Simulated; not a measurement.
# OH2, r2SCAN: a self-consistent calculation at fixed positions

Program: an electronic-structure code (development build), plane waves with its own PAW datasets. The system is an isolated atom, molecule or cluster in a periodic box.

## Input

Lengths are in Å, energies in eV and positions fractional. Keys for the starting density, mixing and convergence are left out.

```yaml
crystal:
  lattice:
    - [12.295515, 0.0, 0.0]
    - [0.0, 13.201929, 0.0]
    - [0.0, 0.0, 11.983931]
  atoms:
    - { symbol: O, position: [0.475157899, 0.481800865, 0.487512111] }
    - { symbol: H, position: [0.524842101, 0.442534682, 0.506359401] }
    - { symbol: H, position: [0.497324039, 0.557465318, 0.512487889] }
kpoints:
  mp_grid: { grid: [1, 1, 1], shift: [0.0, 0.0, 0.0] }
magnetization:
  spin_polarized: false
scf:
  occupations: { method: fermi_dirac }
  lower_state_search: "off"
hamiltonian:
  pseudopotentials: { kind: paw }
  xc: r2scan
basis:
  ecutwfc: 500
```

## Result

- Free energy: -599.4943 eV per cell, -199.8314 eV per atom (its zero depends on the PAW datasets)
- Energy extrapolated to zero smearing: -599.4943 eV per cell
- Valence electrons: 8
- k-points at the start of the run: 1
- Spin: not polarised

Electrons near each atom are the smooth valence density's integral over a sphere (radii in Å: O 0.95, H 0.66). The spheres may overlap, only waves up to 11 Å⁻¹ are summed, and the values aren't ionic charges.

| Atom | Electrons |
|---|---|
| O 1 | 6.02 |
| H 2 | 1.49 |
| H 3 | 0.80 |

Long-wave Fourier components of the smooth valence density, as its integral over the cell times exp(-iG·r), in electrons:

| h k l | d, Å | Re | Im |
|---|---|---|---|
| 0 1 0 | 13.202 | -7.73 | -0.74 |
| 1 0 0 | 12.296 | -7.72 | -0.92 |
| 0 0 1 | 11.984 | -7.76 | -0.43 |
| 1 1 0 | 8.998 | 7.38 | 1.61 |
| 1 -1 0 | 8.998 | 7.55 | 0.20 |
| 0 1 1 | 8.873 | 7.45 | 1.14 |
| 0 1 -1 | 8.873 | 7.57 | 0.29 |
| 1 0 1 | 8.582 | 7.43 | 1.31 |
| 1 0 -1 | 8.582 | 7.57 | 0.48 |
| 1 1 1 | 7.195 | -7.04 | -1.97 |
| 1 1 -1 | 7.195 | -7.29 | -1.16 |
| 1 -1 1 | 7.195 | -7.32 | -0.61 |
| 1 -1 -1 | 7.195 | -7.34 | 0.23 |
| 0 2 0 | 6.601 | 6.98 | 1.38 |

This state isn't known to be the ground state.
